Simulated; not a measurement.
# Li2In4As4, a composed functional: a self-consistent calculation at fixed positions

Program: an electronic-structure code (development build), plane waves with its own PAW datasets. The cell is a known structure type with other elements put in, then strained and with its atoms displaced. It was generated, and needn't be a real material.

## Input

Lengths are in Å, energies in eV and positions fractional. Keys for the starting density, mixing and convergence are left out.

```yaml
crystal:
  lattice:
    - [3.956543, 0.006588, 0.006352]
    - [-1.972566, 3.426685, -0.006803]
    - [0.027011, -0.017811, 16.870506]
  atoms:
    - { symbol: Li, position: [0.981609, 0.957019, 0.499832] }
    - { symbol: Li, position: [0.058011, 0.037761, 0.006457] }
    - { symbol: In, position: [0.688341, 0.357224, 0.322475] }
    - { symbol: In, position: [0.286569, 0.674342, 0.8287] }
    - { symbol: In, position: [0.621784, 0.251696, 0.176925] }
    - { symbol: In, position: [0.367569, 0.699786, 0.674087] }
    - { symbol: As, position: [0.309313, 0.689616, 0.399481] }
    - { symbol: As, position: [0.737551, 0.348812, 0.890272] }
    - { symbol: As, position: [0.348857, 0.70807, 0.119538] }
    - { symbol: As, position: [0.729668, 0.382642, 0.609835] }
kpoints:
  mp_grid: { grid: [3, 3, 1], shift: [0, 0, 0] }
magnetization:
  spin_polarized: false
scf:
  occupations: { method: methfessel_paxton, width: 0.0759 }
hamiltonian:
  pseudopotentials: { kind: paw }
  xc: { exchange: pbe, correlation: pbe, exx: { coeff: 0.386 } }
basis:
  ecutwfc: 420
```

## Result

The hybrid ran on the mesh above. Its free energy and density were then corrected to a 5×5×1 mesh, by adding the change that a PBE run showed between the two meshes.

- Free energy: -42251.0223 eV per cell, -4225.1022 eV per atom (its zero depends on the PAW datasets)
- Valence electrons: 118
- k-points at the start of the run: 5
- Spin: not polarised

Electrons near each atom are the smooth valence density's integral over a sphere (radii in Å: Li 1.40, In 1.40, As 1.40). The spheres may overlap, only waves up to 11 Å⁻¹ are summed, and the values aren't ionic charges.

| Atom | Electrons |
|---|---|
| Li 1 | 2.50 |
| Li 2 | 2.38 |
| In 3 | 11.65 |
| In 4 | 11.86 |
| In 5 | 11.99 |
| In 6 | 11.71 |
| As 7 | 14.11 |
| As 8 | 14.39 |
| As 9 | 14.51 |
| As 10 | 14.24 |

Long-wave Fourier components of the smooth valence density, as its integral over the cell times exp(-iG·r), in electrons:

| h k l | d, Å | Re | Im |
|---|---|---|---|
| 0 0 1 | 16.870 | -0.90 | -0.44 |
| 0 0 2 | 8.435 | -12.0 | -0.67 |
| 0 0 3 | 5.623 | -4.18 | 1.96 |
| 0 0 4 | 4.218 | -51.7 | 5.23 |
| 1 0 0 | 3.432 | -25.8 | 1.45 |
| 0 1 0 | 3.430 | -29.6 | 5.09 |
| 1 -1 0 | 3.422 | -46.3 | -1.35 |
| 0 0 5 | 3.374 | 1.23 | -2.19 |
| 1 0 1 | 3.365 | -1.96 | 5.70 |
| 0 1 -1 | 3.363 | 7.46 | 2.24 |
| 1 0 -1 | 3.362 | 0.42 | -7.70 |
| 0 1 1 | 3.360 | 0.76 | -9.36 |
| 1 -1 1 | 3.357 | -4.95 | 1.06 |
| 1 -1 -1 | 3.352 | 0.72 | 1.91 |

This state isn't known to be the ground state.
